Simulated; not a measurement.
# RuAlF4, a composed functional: a self-consistent calculation at fixed positions

Program: an electronic-structure code (development build), plane waves with its own PAW datasets. The cell is a known structure type with other elements put in, at an estimated volume. It was generated, and needn't be a real material.

## Input

Lengths are in Å, energies in eV and positions fractional. Keys for the starting density, mixing and convergence are left out.

```yaml
crystal:
  lattice:
    - [3.406221, 0.0, 0.0]
    - [0.0, 3.406221, 0.0]
    - [0.0, 0.0, 5.993541]
  atoms:
    - { symbol: Ru, position: [0.5, 0.5, 0.5] }
    - { symbol: Al, position: [0.0, 0.0, 0.0] }
    - { symbol: F, position: [0.5, 0.0, 0.0] }
    - { symbol: F, position: [0.0, 0.5, 0.0] }
    - { symbol: F, position: [0.0, 0.0, 0.2728] }
    - { symbol: F, position: [0.0, 0.0, 0.7272] }
kpoints:
  mp_grid: { grid: [3, 3, 2], shift: [0, 0, 0] }
magnetization:
  spin_polarized: false
scf:
  occupations: { method: fermi_dirac }
hamiltonian:
  pseudopotentials: { kind: paw }
  xc: { preset: r2scan0, exx: 0.257 }
basis:
  ecutwfc: 500
```

## Result

The hybrid ran on the mesh above. Its free energy and density were then corrected to a 5×5×3 mesh, by adding the change that an r2SCAN run showed between the two meshes.

- Free energy: -9666.0864 eV per cell, -1611.0144 eV per atom (its zero depends on the PAW datasets)
- Valence electrons: 47
- k-points at the start of the run: 6
- Spin: not polarised

Electrons near each atom are the smooth valence density's integral over a sphere (radii in Å: Ru 1.40, Al 1.40, F 0.96). The spheres may overlap, only waves up to 11 Å⁻¹ are summed, and the values aren't ionic charges.

| Atom | Electrons |
|---|---|
| Ru 1 | 14.35 |
| Al 2 | 7.51 |
| F 3 | 6.96 |
| F 4 | 6.96 |
| F 5 | 6.85 |
| F 6 | 6.85 |

Long-wave Fourier components of the smooth valence density, as its integral over the cell times exp(-iG·r), in electrons:

| h k l | d, Å | Re | Im |
|---|---|---|---|
| 0 0 1 | 5.994 | -0.54 | 0.00 |
| 0 1 0 | 3.406 | 1.77 | 0.00 |
| 1 0 0 | 3.406 | 1.77 | 0.00 |
| 0 0 2 | 2.997 | 10.5 | 0.00 |
| 0 1 1 | 2.961 | 8.38 | 0.00 |
| 0 1 -1 | 2.961 | 8.38 | 0.00 |
| 1 0 1 | 2.961 | 8.38 | 0.00 |
| 1 0 -1 | 2.961 | 8.38 | 0.00 |
| 1 1 0 | 2.409 | 7.80 | 0.00 |
| 1 -1 0 | 2.409 | 7.80 | 0.00 |
| 0 1 2 | 2.250 | -15.8 | 0.00 |
| 0 1 -2 | 2.250 | -15.8 | 0.00 |
| 1 0 2 | 2.250 | -15.8 | 0.00 |
| 1 0 -2 | 2.250 | -15.8 | 0.00 |

A later search on this cell and these settings reached a state 164 meV per atom lower, so the state above isn't the ground state.
